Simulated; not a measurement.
# Zn2Na2Sb2, PBE: a self-consistent calculation at fixed positions

Program: an electronic-structure code (development build), plane waves with its own PAW datasets. The cell is strained, with displaced atoms. It was generated, and needn't be a real material.

## Input

Lengths are in Å, energies in eV and positions fractional. Keys for the starting density, mixing and convergence are left out.

```yaml
crystal:
  lattice:
    - [4.516671, -0.066611, 0.036435]
    - [-0.066611, 4.359768, -0.051495]
    - [0.061463, -0.086869, 7.862944]
  atoms:
    - { symbol: Zn, position: [0.739552, 0.240216, 0.485488] }
    - { symbol: Zn, position: [0.240978, 0.721215, 0.514772] }
    - { symbol: Na, position: [0.249464, 0.264526, 0.145338] }
    - { symbol: Na, position: [0.750498, 0.742301, 0.822593] }
    - { symbol: Sb, position: [0.223555, 0.218709, 0.735519] }
    - { symbol: Sb, position: [0.751737, 0.77619, 0.263284] }
kpoints:
  mp_grid: { grid: [4, 4, 3], shift: [0.5, 0.0, 0.0] }
magnetization:
  spin_polarized: false
scf:
  occupations: { method: fermi_dirac }
  lower_state_search: "off"
hamiltonian:
  pseudopotentials: { kind: paw }
  xc: pbe
basis:
  ecutwfc: 420
```

## Result

- Free energy: -22581.4366 eV per cell, -3763.5728 eV per atom (its zero depends on the PAW datasets)
- Energy extrapolated to zero smearing: -22581.4302 eV per cell
- Valence electrons: 72
- k-points at the start of the run: 24
- Spin: not polarised

Electrons near each atom are the smooth valence density's integral over a sphere (radii in Å: Zn 1.40, Na 1.40, Sb 1.40). The spheres may overlap, only waves up to 11 Å⁻¹ are summed, and the values aren't ionic charges.

| Atom | Electrons |
|---|---|
| Zn 1 | 11.08 |
| Zn 2 | 11.06 |
| Na 3 | 8.23 |
| Na 4 | 8.25 |
| Sb 5 | 13.14 |
| Sb 6 | 13.13 |

Long-wave Fourier components of the smooth valence density, as the integral over the cell of the density times exp(-iG·r), in electrons:

| h k l | d, Å | Re | Im |
|---|---|---|---|
| 0 0 1 | 7.861 | -16.0 | 0.90 |
| 1 0 0 | 4.515 | 2.02 | 0.15 |
| 0 1 0 | 4.357 | 1.89 | -0.05 |
| 1 0 1 | 3.941 | 10.8 | 0.60 |
| 0 0 2 | 3.930 | -8.94 | -1.48 |
| 1 0 -1 | 3.889 | -10.8 | -2.94 |
| 0 1 -1 | 3.848 | -6.79 | -1.36 |
| 0 1 1 | 3.775 | 7.04 | -0.69 |
| 1 -1 0 | 3.183 | 14.8 | 2.48 |
| 1 1 0 | 3.090 | -14.0 | 1.75 |
| 1 0 2 | 2.987 | -19.4 | -2.96 |
| 1 -1 1 | 2.979 | 24.4 | -0.04 |
| 0 1 -2 | 2.952 | 7.76 | -3.20 |
| 1 0 -2 | 2.942 | 16.0 | -2.07 |

This state isn't known to be the ground state.
